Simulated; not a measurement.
# Ni4As4S4, PBE: a self-consistent calculation at fixed positions

Program: an electronic-structure code (development build), plane waves with its own PAW datasets. The cell is disordered. It was generated, and needn't be a real material.

## Input

Lengths are in Å, energies in eV and positions fractional. Keys for the starting density, mixing and convergence are left out.

```yaml
crystal:
  lattice:
    - [5.481998, -0.009358, -0.410927]
    - [0.24156, 5.79678, 0.377822]
    - [0.679933, -1.010472, 5.453762]
  atoms:
    - { symbol: Ni, position: [0.110689, 0.714907, 0.614265] }
    - { symbol: Ni, position: [0.116877, 0.10011, 0.257121] }
    - { symbol: Ni, position: [0.345499, 0.797382, 0.993549] }
    - { symbol: Ni, position: [0.527936, 0.527784, 0.64089] }
    - { symbol: As, position: [0.110868, 0.512879, 0.195242] }
    - { symbol: As, position: [0.751627, 0.909766, 0.842023] }
    - { symbol: As, position: [0.696363, 0.52299, 0.04607] }
    - { symbol: As, position: [0.686992, 0.225161, 0.327575] }
    - { symbol: S, position: [0.81013, 0.823165, 0.34104] }
    - { symbol: S, position: [0.431761, 0.960609, 0.500127] }
    - { symbol: S, position: [0.435798, 0.202983, 0.960689] }
    - { symbol: S, position: [0.165131, 0.269265, 0.668529] }
kpoints:
  mp_grid: { grid: [4, 3, 3], shift: [0.0, 0.5, 0.5] }
magnetization:
  spin_polarized: false
scf:
  occupations: { method: fermi_dirac }
  lower_state_search: "off"
hamiltonian:
  pseudopotentials: { kind: paw }
  xc: pbe
basis:
  ecutwfc: 420
```

## Result

- Free energy: -46385.2669 eV per cell, -3865.4389 eV per atom (its zero depends on the PAW datasets)
- Energy extrapolated to zero smearing: -46385.1458 eV per cell
- Valence electrons: 156
- k-points at the start of the run: 19
- Spin: not polarised

Electrons near each atom are the smooth valence density's integral over a sphere (radii in Å: Ni 1.38, As 1.40, S 1.32). The spheres may overlap, only waves up to 11 Å⁻¹ are summed, and the values aren't ionic charges.

| Atom | Electrons |
|---|---|
| Ni 1 | 17.66 |
| Ni 2 | 17.80 |
| Ni 3 | 17.76 |
| Ni 4 | 17.58 |
| As 5 | 14.19 |
| As 6 | 14.07 |
| As 7 | 14.39 |
| As 8 | 14.33 |
| S 9 | 5.61 |
| S 10 | 5.52 |
| S 11 | 5.57 |
| S 12 | 5.33 |

Long-wave Fourier components of the smooth valence density, as the integral over the cell of the density times exp(-iG·r), in electrons:

| h k l | d, Å | Re | Im |
|---|---|---|---|
| 0 1 0 | 5.773 | -7.25 | 18.3 |
| 0 0 1 | 5.545 | 5.91 | -7.51 |
| 1 0 0 | 5.486 | -4.22 | -6.67 |
| 0 1 -1 | 4.248 | 31.0 | 15.1 |
| 1 1 0 | 4.060 | 20.5 | -3.96 |
| 1 0 1 | 4.008 | -11.9 | -16.3 |
| 1 -1 0 | 3.899 | -2.03 | -4.65 |
| 1 0 -1 | 3.801 | -4.73 | 21.4 |
| 0 1 1 | 3.790 | -25.8 | 2.02 |
| 1 -1 1 | 3.376 | -7.74 | 16.0 |
| 1 1 -1 | 3.341 | 4.61 | -23.4 |
| 1 1 1 | 3.214 | -23.7 | -13.7 |
| 1 -1 -1 | 3.030 | -1.53 | -2.02 |
| 0 2 0 | 2.886 | 3.63 | -11.8 |

This state isn't known to be the ground state. Spin polarisation was switched off, and a magnetic state may lie much lower.
